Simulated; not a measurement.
# Mg2H3, a composed functional: a self-consistent calculation at fixed positions

Program: an electronic-structure code (development build), plane waves with its own PAW datasets. The cell is a crystal's, with a point defect. It was generated, and needn't be a real material.

## Input

Lengths are in Å, energies in eV and positions fractional. Keys for the starting density, mixing and convergence are left out.

```yaml
crystal:
  lattice:
    - [4.712536, -0.009512, -0.009995]
    - [-0.009512, 4.674937, -0.003832]
    - [-0.006618, -0.002537, 3.115247]
  atoms:
    - { symbol: Mg, position: [0.022255, 0.022674, 0.988353] }
    - { symbol: Mg, position: [0.51546, 0.497849, 0.511898] }
    - { symbol: H, position: [0.292225, 0.305533, 0.006122] }
    - { symbol: H, position: [0.223814, 0.788057, 0.489195] }
    - { symbol: H, position: [0.687516, 0.693323, 0.979435] }
kpoints:
  mp_grid: { grid: [4, 4, 6], shift: [0.5, 0.5, 0.0] }
magnetization:
  spin_polarized: false
scf:
  occupations: { method: fermi_dirac, width: 0.0221 }
  lower_state_search: "off"
hamiltonian:
  pseudopotentials: { kind: paw }
  xc:
    exchange: { pbe: { weight: 1.0, kappa: 0.852, mu: 0.258 } }
    correlation: pbe
basis:
  ecutwfc: 420
```

## Result

- Free energy: -3906.0987 eV per cell, -781.2197 eV per atom (its zero depends on the PAW datasets)
- Energy extrapolated to zero smearing: -3906.0969 eV per cell
- Valence electrons: 23
- k-points at the start of the run: 48
- Spin: not polarised

Electrons near each atom are the smooth valence density's integral over a sphere (radii in Å: Mg 1.40, H 0.66). The spheres may overlap, only waves up to 11 Å⁻¹ are summed, and the values aren't ionic charges.

| Atom | Electrons |
|---|---|
| Mg 1 | 8.85 |
| Mg 2 | 8.90 |
| H 3 | 0.68 |
| H 4 | 0.66 |
| H 5 | 0.67 |

Long-wave Fourier components of the smooth valence density, as its integral over the cell times exp(-iG·r), in electrons:

| h k l | d, Å | Re | Im |
|---|---|---|---|
| 1 0 0 | 4.713 | -0.49 | -1.27 |
| 0 1 0 | 4.675 | -0.49 | -0.43 |
| 1 -1 0 | 3.326 | 15.5 | -0.98 |
| 1 1 0 | 3.312 | 13.9 | -2.83 |
| 0 0 1 | 3.115 | 0.85 | 1.09 |
| 1 0 -1 | 2.604 | 12.7 | -0.83 |
| 0 1 -1 | 2.594 | 12.4 | -1.53 |
| 1 0 1 | 2.594 | 12.3 | -0.94 |
| 0 1 1 | 2.590 | 12.4 | -1.64 |
| 2 0 0 | 2.356 | 10.7 | -3.32 |
| 0 2 0 | 2.337 | 10.9 | -1.35 |
| 1 -1 -1 | 2.276 | 1.76 | -0.04 |
| 1 1 -1 | 2.274 | -2.00 | -2.06 |
| 1 -1 1 | 2.272 | 1.82 | 2.00 |

This state isn't known to be the ground state.
